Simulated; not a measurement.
# TmNb, a composed functional: a self-consistent calculation at fixed positions

Program: an electronic-structure code (development build), plane waves with its own PAW datasets. The cell is a known structure type with other elements put in, at an estimated volume. It was generated, and needn't be a real material.

## Input

Lengths are in Å, energies in eV and positions fractional. Keys for the starting density, mixing and convergence are left out.

```yaml
crystal:
  lattice:
    - [0.0, 2.70688286, 2.70688286]
    - [2.70688286, 0.0, 2.70688286]
    - [2.70688286, 2.70688286, 0.0]
  atoms:
    - { symbol: Tm, position: [0.0, 0.0, 0.0] }
    - { symbol: Nb, position: [0.5, 0.5, 0.5] }
kpoints:
  mp_grid: { grid: [6, 6, 6], shift: [0.0, 0.0, 0.0] }
magnetization:
  spin_polarized: false
scf:
  occupations: { method: tetrahedron }
  lower_state_search: "off"
hamiltonian:
  pseudopotentials: { kind: paw }
  xc:
    exchange: { pbe: { weight: 1.0, kappa: 0.676, mu: 0.2386 } }
    correlation: lda
basis:
  ecutwfc: 420
```

## Result

- Free energy: -17615.7832 eV per cell, -8807.8916 eV per atom (its zero depends on the PAW datasets)
- Valence electrons: 36
- k-points at the start of the run: 16
- Spin: not polarised

Electrons near each atom are the smooth valence density's integral over a sphere (radii in Å: Tm 1.40, Nb 1.40). The spheres may overlap, only waves up to 11 Å⁻¹ are summed, and the values aren't ionic charges.

| Atom | Electrons |
|---|---|
| Tm 1 | 21.52 |
| Nb 2 | 11.73 |

Long-wave Fourier components of the smooth valence density, as its integral over the cell times exp(-iG·r), in electrons:

| h k l | d, Å | Re | Im |
|---|---|---|---|
| 0 0 1 | 3.126 | 9.02 | 0.00 |
| 0 1 0 | 3.126 | 9.02 | 0.00 |
| 1 0 0 | 3.126 | 9.02 | 0.00 |
| 1 1 1 | 3.126 | 9.02 | 0.00 |
| 0 1 1 | 2.707 | 20.9 | 0.00 |
| 1 0 1 | 2.707 | 20.9 | 0.00 |
| 1 1 0 | 2.707 | 20.9 | 0.00 |
| 0 1 -1 | 1.914 | 14.5 | 0.00 |
| 1 0 -1 | 1.914 | 14.5 | 0.00 |
| 1 1 2 | 1.914 | 14.5 | 0.00 |
| 1 2 1 | 1.914 | 14.5 | 0.00 |
| 1 -1 0 | 1.914 | 14.5 | 0.00 |
| 2 1 1 | 1.914 | 14.5 | 0.00 |
| 0 1 2 | 1.632 | 6.80 | 0.00 |

This state isn't known to be the ground state.
